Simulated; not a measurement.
# Pd, PBE: a self-consistent calculation at fixed positions

Program: an electronic-structure code (development build), plane waves with its own PAW datasets. The system is an isolated atom, molecule or cluster in a periodic box.

## Input

Lengths are in Å, energies in eV and positions fractional. Keys for the starting density, mixing and convergence are left out.

```yaml
crystal:
  lattice:
    - [11.302833, 0.0, 0.0]
    - [0.0, 8.485425, 0.0]
    - [0.0, 0.0, 9.541137]
  atoms:
    - { symbol: Pd, position: [0.408215, 0.426359, 0.311906] }
kpoints:
  mp_grid: { grid: [1, 1, 1], shift: [0.0, 0.0, 0.0] }
magnetization:
  spin_polarized: false
scf:
  occupations: { method: fermi_dirac }
  lower_state_search: "off"
hamiltonian:
  pseudopotentials: { kind: paw }
  xc: pbe
basis:
  ecutwfc: 420
```

## Result

- Free energy: -6969.1580 eV per cell, -6969.1580 eV per atom (its zero depends on the PAW datasets)
- Energy extrapolated to zero smearing: -6969.1203 eV per cell
- Valence electrons: 18
- k-points at the start of the run: 1
- Spin: not polarised

Electrons near each atom are the smooth valence density's integral over a sphere (radii in Å: Pd 1.40). The spheres may overlap, only waves up to 11 Å⁻¹ are summed, and the values aren't ionic charges.

| Atom | Electrons |
|---|---|
| Pd 1 | 16.98 |

Long-wave Fourier components of the smooth valence density, as its integral over the cell times exp(-iG·r), in electrons:

| h k l | d, Å | Re | Im |
|---|---|---|---|
| 1 0 0 | 11.303 | -14.6 | -9.49 |
| 0 0 1 | 9.541 | -6.51 | -15.9 |
| 0 1 0 | 8.485 | -15.2 | -7.57 |
| 1 0 1 | 7.291 | -3.10 | 16.3 |
| 1 0 -1 | 7.291 | 13.7 | -9.45 |
| 1 1 0 | 6.786 | 8.32 | 14.2 |
| 1 -1 0 | 6.786 | 16.3 | 1.87 |
| 0 1 1 | 6.341 | -1.20 | 16.2 |
| 0 1 -1 | 6.341 | 12.2 | -10.7 |
| 2 0 0 | 5.651 | 6.41 | 14.5 |
| 1 1 1 | 5.530 | 9.53 | -12.5 |
| 1 1 -1 | 5.530 | -15.6 | 2.23 |
| 1 -1 1 | 5.530 | -4.27 | -15.1 |
| 1 -1 -1 | 5.530 | -7.58 | 13.8 |

This state isn't known to be the ground state.
